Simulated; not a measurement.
# Sn2Al2Sr3Ca6Cu6I6, a composed functional: a self-consistent calculation at fixed positions

Program: an electronic-structure code (development build), plane waves with its own PAW datasets. The cell is a stack of two films. It was generated, and needn't be a real material.

## Input

Lengths are in Å, energies in eV and positions fractional. Keys for the starting density, mixing and convergence are left out.

```yaml
crystal:
  lattice:
    - [4.539733, -0.047527, -0.051098]
    - [-0.045032, 4.468342, 0.01065]
    - [-0.406148, 0.089339, 34.227545]
  atoms:
    - { symbol: Sn, position: [0.412826, 0.23199, 0.066666] }
    - { symbol: Sn, position: [0.398512, 0.240544, 0.239166] }
    - { symbol: Al, position: [0.391921, 0.752763, 0.113336] }
    - { symbol: Al, position: [0.407443, 0.752617, 0.193564] }
    - { symbol: Sr, position: [0.88973, 0.251942, 0.153654] }
    - { symbol: Sr, position: [0.901865, 0.758706, 0.264561] }
    - { symbol: Sr, position: [0.887372, 0.76887, 0.038688] }
    - { symbol: Ca, position: [0.638799, 0.562393, 0.470338] }
    - { symbol: Ca, position: [0.622706, 0.526834, 0.693708] }
    - { symbol: Ca, position: [0.616893, 0.546173, 0.917025] }
    - { symbol: Ca, position: [0.108676, 0.054181, 0.395172] }
    - { symbol: Ca, position: [0.106066, 0.057109, 0.619437] }
    - { symbol: Ca, position: [0.123662, 0.055012, 0.846619] }
    - { symbol: Cu, position: [0.133397, 0.529895, 0.43308] }
    - { symbol: Cu, position: [0.1294, 0.546023, 0.656369] }
    - { symbol: Cu, position: [0.137294, 0.552199, 0.879521] }
    - { symbol: Cu, position: [0.629429, 0.032097, 0.433861] }
    - { symbol: Cu, position: [0.60351, 0.031214, 0.656913] }
    - { symbol: Cu, position: [0.610018, 0.046153, 0.879465] }
    - { symbol: I, position: [0.625727, 0.547741, 0.359466] }
    - { symbol: I, position: [0.614003, 0.550631, 0.584313] }
    - { symbol: I, position: [0.61874, 0.545649, 0.81101] }
    - { symbol: I, position: [0.125212, 0.051602, 0.506198] }
    - { symbol: I, position: [0.132018, 0.043377, 0.72946] }
    - { symbol: I, position: [0.147774, 0.046327, 0.955089] }
kpoints:
  mp_grid: { grid: [4, 4, 1], shift: [0.5, 0.0, 0.0] }
magnetization:
  spin_polarized: false
scf:
  occupations: { method: cold, width: 0.0172 }
  lower_state_search: "off"
hamiltonian:
  pseudopotentials: { kind: paw }
  xc: { exchange: { b88: 0.66, rpw86: 0.34 }, correlation: pbe }
basis:
  ecutwfc: 420
```

## Result

- Free energy: -119971.4613 eV per cell, -4798.8585 eV per atom (its zero depends on the PAW datasets)
- Energy extrapolated to zero smearing: -119971.4608 eV per cell
- Valence electrons: 340
- k-points at the start of the run: 8
- Spin: not polarised

Electrons near each atom are the smooth valence density's integral over a sphere (radii in Å: Sn 1.40, Al 1.40, Sr 1.40, Ca 1.40, Cu 1.40, I 1.40). The spheres may overlap, only waves up to 11 Å⁻¹ are summed, and the values aren't ionic charges.

| Atom | Electrons |
|---|---|
| Sn 1 | 12.38 |
| Sn 2 | 12.40 |
| Al 3 | 2.00 |
| Al 4 | 2.03 |
| Sr 5 | 8.02 |
| Sr 6 | 8.05 |
| Sr 7 | 8.05 |
| Ca 8 | 8.66 |
| Ca 9 | 8.66 |
| Ca 10 | 8.67 |
| Ca 11 | 8.65 |
| Ca 12 | 8.66 |
| Ca 13 | 8.73 |
| Cu 14 | 18.56 |
| Cu 15 | 18.56 |
| Cu 16 | 18.61 |
| Cu 17 | 18.57 |
| Cu 18 | 18.56 |
| Cu 19 | 18.60 |
| I 20 | 15.08 |
| I 21 | 15.09 |
| I 22 | 15.10 |
| I 23 | 15.09 |
| I 24 | 15.09 |
| I 25 | 15.09 |

Long-wave Fourier components of the smooth valence density, as its integral over the cell times exp(-iG·r), in electrons:

| h k l | d, Å | Re | Im |
|---|---|---|---|
| 0 0 1 | 34.221 | -32.6 | 52.1 |
| 0 0 2 | 17.110 | 16.0 | 33.4 |
| 0 0 3 | 11.407 | 0.26 | 1.73 |
| 0 0 4 | 8.555 | -56.4 | 59.1 |
| 0 0 5 | 6.844 | -14.2 | -86.2 |
| 0 0 6 | 5.703 | -16.4 | -13.8 |
| 0 0 7 | 4.889 | 0.87 | 0.53 |
| 1 0 0 | 4.538 | -10.3 | -7.00 |
| 1 0 -1 | 4.512 | -6.20 | -12.3 |
| 1 0 1 | 4.485 | 8.12 | -5.90 |
| 0 1 0 | 4.468 | 3.26 | -11.4 |
| 0 1 1 | 4.433 | 1.59 | -5.33 |
| 0 1 -1 | 4.427 | 19.5 | -14.0 |
| 1 0 -2 | 4.412 | 13.3 | -5.51 |

This state isn't known to be the ground state.
